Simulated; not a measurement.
# CeHO2, r2SCAN: a self-consistent calculation at fixed positions

Program: an electronic-structure code (development build), plane waves with its own PAW datasets. The system is an isolated atom, molecule or cluster in a periodic box.

## Input

Lengths are in Å, energies in eV and positions fractional. Keys for the starting density, mixing and convergence are left out.

```yaml
crystal:
  lattice:
    - [12.618601, 0.0, 0.0]
    - [0.0, 12.618601, 0.0]
    - [0.0, 0.0, 12.618601]
  atoms:
    - { symbol: Ce, position: [0.5, 0.5, 0.5] }
    - { symbol: H, position: [0.659438935, 0.5, 0.565500195] }
    - { symbol: O, position: [0.409464883, 0.656811423, 0.574386697] }
    - { symbol: O, position: [0.409464883, 0.343188577, 0.574386697] }
kpoints:
  mp_grid: { grid: [1, 1, 1], shift: [0.0, 0.0, 0.0] }
magnetization:
  spin_polarized: false
scf:
  occupations: { method: gaussian, width: 0.0974 }
  lower_state_search: "off"
hamiltonian:
  pseudopotentials: { kind: paw }
  xc: r2scan
basis:
  ecutwfc: 500
```

## Result

- Free energy: -7735.4740 eV per cell, -1933.8685 eV per atom (its zero depends on the PAW datasets)
- Energy extrapolated to zero smearing: -7735.4293 eV per cell
- Valence electrons: 25
- k-points at the start of the run: 1
- Spin: not polarised

Electrons near each atom are the smooth valence density's integral over a sphere (radii in Å: Ce 1.40, H 0.66, O 0.95). The spheres may overlap, only waves up to 11 Å⁻¹ are summed, and the values aren't ionic charges.

| Atom | Electrons |
|---|---|
| Ce 1 | 9.14 |
| H 2 | 0.61 |
| O 3 | 5.31 |
| O 4 | 5.31 |

Long-wave Fourier components of the smooth valence density, as its integral over the cell times exp(-iG·r), in electrons:

| h k l | d, Å | Re | Im |
|---|---|---|---|
| 0 0 1 | 12.619 | -22.7 | 6.35 |
| 0 1 0 | 12.619 | -18.4 | 0.00 |
| 1 0 0 | 12.619 | -21.5 | -5.83 |
| 0 1 1 | 8.923 | 16.9 | -3.68 |
| 0 1 -1 | 8.923 | 16.9 | 3.68 |
| 1 0 1 | 8.923 | 22.2 | -0.01 |
| 1 0 -1 | 8.923 | 17.0 | 10.1 |
| 1 1 0 | 8.923 | 16.0 | 2.69 |
| 1 -1 0 | 8.923 | 16.0 | 2.69 |
| 1 1 1 | 7.285 | -16.0 | 0.56 |
| 1 1 -1 | 7.285 | -13.6 | -5.22 |
| 1 -1 1 | 7.285 | -16.0 | 0.56 |
| 1 -1 -1 | 7.285 | -13.6 | -5.22 |
| 0 0 2 | 6.309 | 16.7 | -10.5 |

This state isn't known to be the ground state.
